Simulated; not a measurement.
# C2AuRb2, PBE: a self-consistent calculation at fixed positions

Program: an electronic-structure code (development build), plane waves with its own PAW datasets. The cell is a known structure type with other elements put in, then strained and with its atoms displaced. It was generated, and needn't be a real material.

## Input

Lengths are in Å, energies in eV and positions fractional. Keys for the starting density, mixing and convergence are left out.

```yaml
crystal:
  lattice:
    - [5.413706, -0.033863, -0.017622]
    - [-2.736179, 4.608542, 0.005721]
    - [-0.017149, -0.003473, 5.31515]
  atoms:
    - { symbol: C, position: [0.995467, 0.001367, 0.376143] }
    - { symbol: C, position: [0.003718, 0.000396, 0.619355] }
    - { symbol: Au, position: [0.992465, 0.995688, 0.998699] }
    - { symbol: Rb, position: [0.333678, 0.658548, 0.273203] }
    - { symbol: Rb, position: [0.662019, 0.325235, 0.718185] }
kpoints:
  mp_grid: { grid: [4, 4, 4], shift: [0.5, 0.5, 0.5] }
magnetization:
  spin_polarized: false
scf:
  occupations: { method: fermi_dirac }
  lower_state_search: "off"
hamiltonian:
  pseudopotentials: { kind: paw }
  xc: pbe
basis:
  ecutwfc: 420
```

## Result

- Free energy: -20184.9401 eV per cell, -4036.9880 eV per atom (its zero depends on the PAW datasets)
- Energy extrapolated to zero smearing: -20184.9082 eV per cell
- Valence electrons: 45
- k-points at the start of the run: 32
- Spin: not polarised

Electrons near each atom are the smooth valence density's integral over a sphere (radii in Å: C 1.06, Au 1.40, Rb 1.40). The spheres may overlap, only waves up to 11 Å⁻¹ are summed, and the values aren't ionic charges.

| Atom | Electrons |
|---|---|
| C 1 | 4.23 |
| C 2 | 4.22 |
| Au 3 | 18.12 |
| Rb 4 | 7.48 |
| Rb 5 | 7.48 |

Long-wave Fourier components of the smooth valence density, as its integral over the cell times exp(-iG·r), in electrons:

| h k l | d, Å | Re | Im |
|---|---|---|---|
| 0 0 1 | 5.315 | 8.95 | 0.00 |
| 1 -1 0 | 4.689 | 15.9 | 0.59 |
| 1 0 0 | 4.638 | 15.5 | 0.66 |
| 0 1 0 | 4.591 | 15.6 | 0.07 |
| 1 -1 -1 | 3.525 | 1.39 | 0.68 |
| 1 -1 1 | 3.508 | 18.8 | 0.20 |
| 1 0 -1 | 3.505 | 18.4 | 0.44 |
| 1 0 1 | 3.484 | 1.78 | 0.36 |
| 0 1 -1 | 3.477 | 1.61 | 0.15 |
| 0 1 1 | 3.472 | 18.4 | 1.15 |
| 2 -1 0 | 2.707 | 21.7 | 0.58 |
| 1 -2 0 | 2.679 | 21.4 | -0.63 |
| 0 0 2 | 2.658 | 4.02 | -0.18 |
| 1 1 0 | 2.650 | 21.1 | 1.19 |

This state isn't known to be the ground state.
